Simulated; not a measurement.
# Cu2Si2Pr, a composed functional +U: a self-consistent calculation at fixed positions

Program: an electronic-structure code (development build), plane waves with its own PAW datasets. The cell is a known structure type with other elements put in, at an estimated volume. It was generated, and needn't be a real material.

## Input

Lengths are in Å, energies in eV and positions fractional. Keys for the starting density, mixing and convergence are left out.

```yaml
crystal:
  lattice:
    - [0.0, 4.120532, 0.0]
    - [4.120532, 0.0, 0.0]
    - [2.060266, 2.060266, -4.942157]
  atoms:
    - { symbol: Cu, position: [0.75, 0.25, 0.5] }
    - { symbol: Cu, position: [0.25, 0.75, 0.5] }
    - { symbol: Si, position: [0.372, 0.372, 0.256] }
    - { symbol: Si, position: [0.628, 0.628, 0.744] }
    - { symbol: Pr, position: [0.0, 0.0, 0.0] }
kpoints:
  mp_grid: { grid: [5, 5, 4], shift: [0.5, 0.5, 0.5] }
magnetization:
  spin_polarized: false
scf:
  occupations: { method: fermi_dirac }
hamiltonian:
  pseudopotentials: { kind: paw }
  xc:
    exchange: { pbe: { weight: 1.0, kappa: 1.1, mu: 0.1509 } }
    correlation: pbe
  hubbard:
    projectors: all-electron-ortho-atomic
    sites:
      - { species: Cu, l: d, u_eff: 5.39 }
      - { species: Pr, l: f, u_eff: 6.28 }
basis:
  ecutwfc: 420
```

## Result

- Free energy: -21307.0653 eV per cell, -4261.4131 eV per atom (its zero depends on the PAW datasets)
- Energy extrapolated to zero smearing: -21307.0345 eV per cell
- Valence electrons: 59
- k-points at the start of the run: 30
- Spin: not polarised

Electrons near each atom are the smooth valence density's integral over a sphere (radii in Å: Cu 1.40, Si 1.40, Pr 1.40). The spheres may overlap, only waves up to 11 Å⁻¹ are summed, and the values aren't ionic charges.

| Atom | Electrons |
|---|---|
| Cu 1 | 18.87 |
| Cu 2 | 18.87 |
| Si 3 | 3.50 |
| Si 4 | 3.50 |
| Pr 5 | 10.43 |

Eigenvalues of the Hubbard occupation matrices (for one spin):

- Cu 1 3d: 0.97 0.97 0.97 0.98 0.99
- Cu 2 3d: 0.97 0.97 0.97 0.98 0.99
- Pr 5 4f: 0.01 0.01 0.01 0.01 0.01 0.01 0.99

Long-wave Fourier components of the smooth valence density, as its integral over the cell times exp(-iG·r), in electrons:

| h k l | d, Å | Re | Im |
|---|---|---|---|
| 0 0 1 | 4.942 | -25.2 | 0.00 |
| 0 1 0 | 3.803 | 4.85 | 0.00 |
| 0 1 1 | 3.803 | 4.85 | 0.00 |
| 1 0 0 | 3.803 | 4.85 | 0.00 |
| 1 0 1 | 3.803 | 4.85 | 0.00 |
| 1 1 1 | 2.914 | -21.7 | 0.00 |
| 1 -1 0 | 2.914 | -21.7 | 0.00 |
| 0 1 2 | 2.573 | 5.18 | 0.00 |
| 0 1 -1 | 2.573 | 5.18 | 0.00 |
| 1 0 2 | 2.573 | 5.18 | 0.00 |
| 1 0 -1 | 2.573 | 5.18 | 0.00 |
| 1 1 0 | 2.510 | 30.6 | 0.00 |
| 1 1 2 | 2.510 | 30.6 | 0.00 |
| 1 -1 1 | 2.510 | 30.6 | 0.00 |

This state isn't known to be the ground state.
